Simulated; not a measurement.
# Si2EuCo2, PBE: a self-consistent calculation at fixed positions

Program: an electronic-structure code (development build), plane waves with its own PAW datasets. The cell is a known structure type with other elements put in, at an estimated volume. It was generated, and needn't be a real material.

## Input

Lengths are in Å, energies in eV and positions fractional. Keys for the starting density, mixing and convergence are left out.

```yaml
crystal:
  lattice:
    - [0.0, 4.01777211, 0.0]
    - [4.01777211, 0.0, 0.0]
    - [2.00888655, 2.00888655, -5.02728805]
  atoms:
    - { symbol: Si, position: [0.38, 0.38, 0.24] }
    - { symbol: Si, position: [0.62, 0.62, 0.76] }
    - { symbol: Eu, position: [0.0, 0.0, 0.0], spin: -0.34 }
    - { symbol: Co, position: [0.75, 0.25, 0.5], spin: 0.06 }
    - { symbol: Co, position: [0.25, 0.75, 0.5], spin: -0.06 }
kpoints:
  mp_grid: { grid: [5, 5, 4], shift: [0.5, 0.5, 0.0] }
magnetization:
  spin_polarized: true
scf:
  occupations: { method: gaussian, width: 0.0145 }
hamiltonian:
  pseudopotentials: { kind: paw }
  xc: pbe
basis:
  ecutwfc: 420
```

## Result

- Free energy: -20293.3593 eV per cell, -4058.6719 eV per atom (its zero depends on the PAW datasets)
- Valence electrons: 59
- Spin: collinear
- Total spin moment of the cell: about -6.8 μB

Electrons near each atom are the smooth valence density's integral over a sphere (radii in Å: Si 1.40, Eu 1.40, Co 1.39). The spheres may overlap, only waves up to 11 Å⁻¹ are summed, and the values aren't ionic charges. The spin moments are the program's own, from other spheres that don't overlap.

| Atom | Electrons | Spin moment, μB |
|---|---|---|
| Si 1 | 3.63 | 0.01 |
| Si 2 | 3.63 | 0.01 |
| Eu 3 | 14.84 | -6.56 |
| Co 4 | 16.72 | 0.00 |
| Co 5 | 16.72 | 0.00 |

Long-wave Fourier components of the smooth valence density, as its integral over the cell times exp(-iG·r), in electrons:

| h k l | d, Å | Re | Im |
|---|---|---|---|
| 0 0 1 | 5.027 | -16.5 | 0.00 |
| 0 1 0 | 3.731 | 8.90 | 0.00 |
| 1 0 0 | 3.731 | 8.90 | 0.00 |
| 0 1 1 | 3.731 | 8.89 | 0.00 |
| 1 0 1 | 3.731 | 8.89 | 0.00 |
| 1 1 1 | 2.841 | -13.5 | 0.00 |
| 1 -1 0 | 2.841 | -13.5 | 0.00 |
| 0 1 2 | 2.574 | 9.08 | 0.00 |
| 0 1 -1 | 2.574 | 9.09 | 0.00 |
| 1 0 2 | 2.574 | 9.08 | 0.00 |
| 1 0 -1 | 2.574 | 9.09 | 0.00 |
| 0 0 2 | 2.514 | 29.5 | 0.00 |
| 1 1 0 | 2.473 | 30.4 | 0.00 |
| 1 1 2 | 2.473 | 30.4 | 0.00 |

This state isn't known to be the ground state.
